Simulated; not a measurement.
# O4ClLi2Dy, PBE: a self-consistent calculation at fixed positions

Program: an electronic-structure code (development build), plane waves with its own PAW datasets. The cell is a known structure type with other elements put in, at an estimated volume. It was generated, and needn't be a real material.

## Input

Lengths are in Å, energies in eV and positions fractional. Keys for the starting density, mixing and convergence are left out.

```yaml
crystal:
  lattice:
    - [3.52519935, 0.0, 0.0]
    - [0.0, 3.52519935, 0.0]
    - [0.0, 0.0, 8.13134773]
  atoms:
    - { symbol: O, position: [0.5, 0.0, 0.842] }
    - { symbol: O, position: [0.0, 0.5, 0.842] }
    - { symbol: O, position: [0.5, 0.0, 0.158] }
    - { symbol: O, position: [0.0, 0.5, 0.158] }
    - { symbol: Cl, position: [0.0, 0.0, 0.5] }
    - { symbol: Li, position: [0.5, 0.5, 0.7187] }
    - { symbol: Li, position: [0.5, 0.5, 0.2813] }
    - { symbol: Dy, position: [0.0, 0.0, 0.0], spin: 5.0 }
kpoints:
  mp_grid: { grid: [5, 5, 3], shift: [0.5, 0.5, 0.0] }
magnetization:
  spin_polarized: true
  magnetic_field: 399.34
scf:
  occupations: { method: cold, width: 0.0188 }
hamiltonian:
  pseudopotentials: { kind: paw }
  xc: pbe
basis:
  ecutwfc: 420
```

## Result

- Free energy: -14365.6607 eV per cell, -1795.7076 eV per atom (its zero depends on the PAW datasets)
- Energy extrapolated to zero smearing: -14365.6604 eV per cell
- Valence electrons: 57
- k-points at the start of the run: 12
- Spin: collinear
- Total spin moment of the cell: about 8.5 μB

Electrons near each atom are the smooth valence density's integral over a sphere (radii in Å: O 0.95, Cl 1.28, Li 1.40, Dy 1.40). The spheres may overlap, only waves up to 11 Å⁻¹ are summed, and the values aren't ionic charges. The spin moments are the program's own, from other spheres that don't overlap.

| Atom | Electrons | Spin moment, μB |
|---|---|---|
| O 1 | 5.55 | 0.64 |
| O 2 | 5.55 | 0.64 |
| O 3 | 5.55 | 0.64 |
| O 4 | 5.55 | 0.64 |
| Cl 5 | 6.07 | 0.39 |
| Li 6 | 3.19 | 0.01 |
| Li 7 | 3.19 | 0.01 |
| Dy 8 | 18.31 | 5.25 |

Long-wave Fourier components of the smooth valence density, as its integral over the cell times exp(-iG·r), in electrons:

| h k l | d, Å | Re | Im |
|---|---|---|---|
| 0 0 1 | 8.131 | 23.6 | 0.00 |
| 0 0 2 | 4.066 | 7.39 | 0.00 |
| 0 1 0 | 3.525 | 14.2 | 0.00 |
| 1 0 0 | 3.525 | 14.2 | 0.00 |
| 0 1 1 | 3.234 | 9.95 | 0.00 |
| 0 1 -1 | 3.234 | 9.95 | 0.00 |
| 1 0 1 | 3.234 | 9.95 | 0.00 |
| 1 0 -1 | 3.234 | 9.95 | 0.00 |
| 0 0 3 | 2.710 | -5.74 | 0.00 |
| 0 1 2 | 2.663 | 17.5 | 0.00 |
| 0 1 -2 | 2.663 | 17.5 | 0.00 |
| 1 0 2 | 2.663 | 17.5 | 0.00 |
| 1 0 -2 | 2.663 | 17.5 | 0.00 |
| 1 1 0 | 2.493 | 1.09 | 0.00 |

This state isn't known to be the ground state. An open f shell has many self-consistent states, and a run often ends in a higher one.
